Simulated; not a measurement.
# Nb, revPBE0: a self-consistent calculation at fixed positions

Program: an electronic-structure code (development build), plane waves with its own PAW datasets. The system is an isolated atom, molecule or cluster in a periodic box.

## Input

Lengths are in Å, energies in eV and positions fractional. Keys for the starting density, mixing and convergence are left out.

```yaml
crystal:
  lattice:
    - [8.618791, 0.0, 0.0]
    - [0.0, 8.618791, 0.0]
    - [0.0, 0.0, 8.618791]
  atoms:
    - { symbol: Nb, position: [0.5, 0.5, 0.5], spin: 5.0 }
kpoints:
  mp_grid: { grid: [1, 1, 1], shift: [0, 0, 0] }
magnetization:
  spin_polarized: true
scf:
  occupations: { method: gaussian, width: 0.1066 }
hamiltonian:
  pseudopotentials: { kind: paw }
  xc: revpbe0
basis:
  ecutwfc: 420
```

## Result

- Free energy: -4551.8634 eV per cell, -4551.8634 eV per atom (its zero depends on the PAW datasets)
- Energy extrapolated to zero smearing: -4551.8634 eV per cell
- Valence electrons: 13
- k-points at the start of the run: 1
- Spin: collinear
- Total spin moment of the cell: about 5.0 μB

Electrons near each atom are the smooth valence density's integral over a sphere (radii in Å: Nb 1.40). The spheres may overlap, only waves up to 11 Å⁻¹ are summed, and the values aren't ionic charges. The spin moments are the program's own, from other spheres that don't overlap.

| Atom | Electrons | Spin moment, μB |
|---|---|---|
| Nb 1 | 11.11 | 4.97 |

Long-wave Fourier components of the smooth valence density, as its integral over the cell times exp(-iG·r), in electrons:

| h k l | d, Å | Re | Im |
|---|---|---|---|
| 0 0 1 | 8.619 | -11.8 | 0.00 |
| 0 1 0 | 8.619 | -11.8 | 0.00 |
| 1 0 0 | 8.619 | -11.8 | 0.00 |
| 0 1 1 | 6.094 | 10.7 | 0.00 |
| 0 1 -1 | 6.094 | 10.9 | 0.00 |
| 1 0 1 | 6.094 | 10.9 | 0.00 |
| 1 0 -1 | 6.094 | 10.7 | 0.00 |
| 1 1 0 | 6.094 | 10.7 | 0.00 |
| 1 -1 0 | 6.094 | 10.9 | 0.00 |
| 1 1 1 | 4.976 | -9.91 | 0.00 |
| 1 1 -1 | 4.976 | -9.90 | 0.00 |
| 1 -1 1 | 4.976 | -10.1 | 0.00 |
| 1 -1 -1 | 4.976 | -9.91 | 0.00 |
| 0 0 2 | 4.309 | 9.26 | 0.00 |

This state isn't known to be the ground state.
